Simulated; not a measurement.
# SnK2Br6, PBEsol: a self-consistent calculation at fixed positions

Program: an electronic-structure code (development build), plane waves with its own PAW datasets. The cell is a known structure type with other elements put in, then strained and with its atoms displaced. It was generated, and needn't be a real material.

## Input

Lengths are in Å, energies in eV and positions fractional. Keys for the starting density, mixing and convergence are left out.

```yaml
crystal:
  lattice:
    - [-0.018973, 5.338271, 5.352903]
    - [5.301151, 0.031, 5.30293]
    - [5.316387, 5.303534, 0.015763]
  atoms:
    - { symbol: Sn, position: [0.99719, 0.005361, 0.00037] }
    - { symbol: K, position: [0.232979, 0.245044, 0.273214] }
    - { symbol: K, position: [0.746049, 0.75995, 0.744616] }
    - { symbol: Br, position: [0.752647, 0.241607, 0.24347] }
    - { symbol: Br, position: [0.227966, 0.766239, 0.228467] }
    - { symbol: Br, position: [0.252066, 0.726137, 0.772975] }
    - { symbol: Br, position: [0.742415, 0.242162, 0.77571] }
    - { symbol: Br, position: [0.244326, 0.230551, 0.758155] }
    - { symbol: Br, position: [0.749871, 0.777854, 0.225653] }
kpoints:
  mp_grid: { grid: [3, 3, 3], shift: [0.0, 0.5, 0.0] }
magnetization:
  spin_polarized: false
scf:
  occupations: { method: fermi_dirac }
  lower_state_search: "off"
hamiltonian:
  pseudopotentials: { kind: paw }
  xc: pbesol
basis:
  ecutwfc: 420
```

## Result

- Free energy: -25410.8124 eV per cell, -2823.4236 eV per atom (its zero depends on the PAW datasets)
- Energy extrapolated to zero smearing: -25410.8124 eV per cell
- Valence electrons: 74
- k-points at the start of the run: 14
- Spin: not polarised

Electrons near each atom are the smooth valence density's integral over a sphere (radii in Å: Sn 1.40, K 1.40, Br 1.40). The spheres may overlap, only waves up to 11 Å⁻¹ are summed, and the values aren't ionic charges.

| Atom | Electrons |
|---|---|
| Sn 1 | 12.39 |
| K 2 | 7.77 |
| K 3 | 7.77 |
| Br 4 | 6.10 |
| Br 5 | 6.15 |
| Br 6 | 6.06 |
| Br 7 | 6.09 |
| Br 8 | 6.11 |
| Br 9 | 6.11 |

Long-wave Fourier components of the smooth valence density, as its integral over the cell times exp(-iG·r), in electrons:

| h k l | d, Å | Re | Im |
|---|---|---|---|
| 1 0 0 | 6.177 | 13.2 | 0.31 |
| 1 1 1 | 6.147 | 14.4 | -0.02 |
| 0 0 1 | 6.123 | 14.4 | 0.04 |
| 0 1 0 | 6.100 | 14.5 | -0.48 |
| 1 1 0 | 5.320 | 7.88 | 0.82 |
| 0 1 1 | 5.318 | 7.67 | -0.08 |
| 1 0 1 | 5.305 | 7.87 | -0.78 |
| 2 1 1 | 3.780 | 13.5 | -0.80 |
| 1 0 -1 | 3.773 | 13.1 | 2.43 |
| 1 -1 0 | 3.757 | 13.2 | 1.80 |
| 1 1 2 | 3.755 | 13.5 | -0.37 |
| 1 2 1 | 3.749 | 13.4 | -1.78 |
| 0 1 -1 | 3.733 | 13.5 | 2.07 |
| 2 1 0 | 3.224 | 6.42 | -0.10 |

This state isn't known to be the ground state.
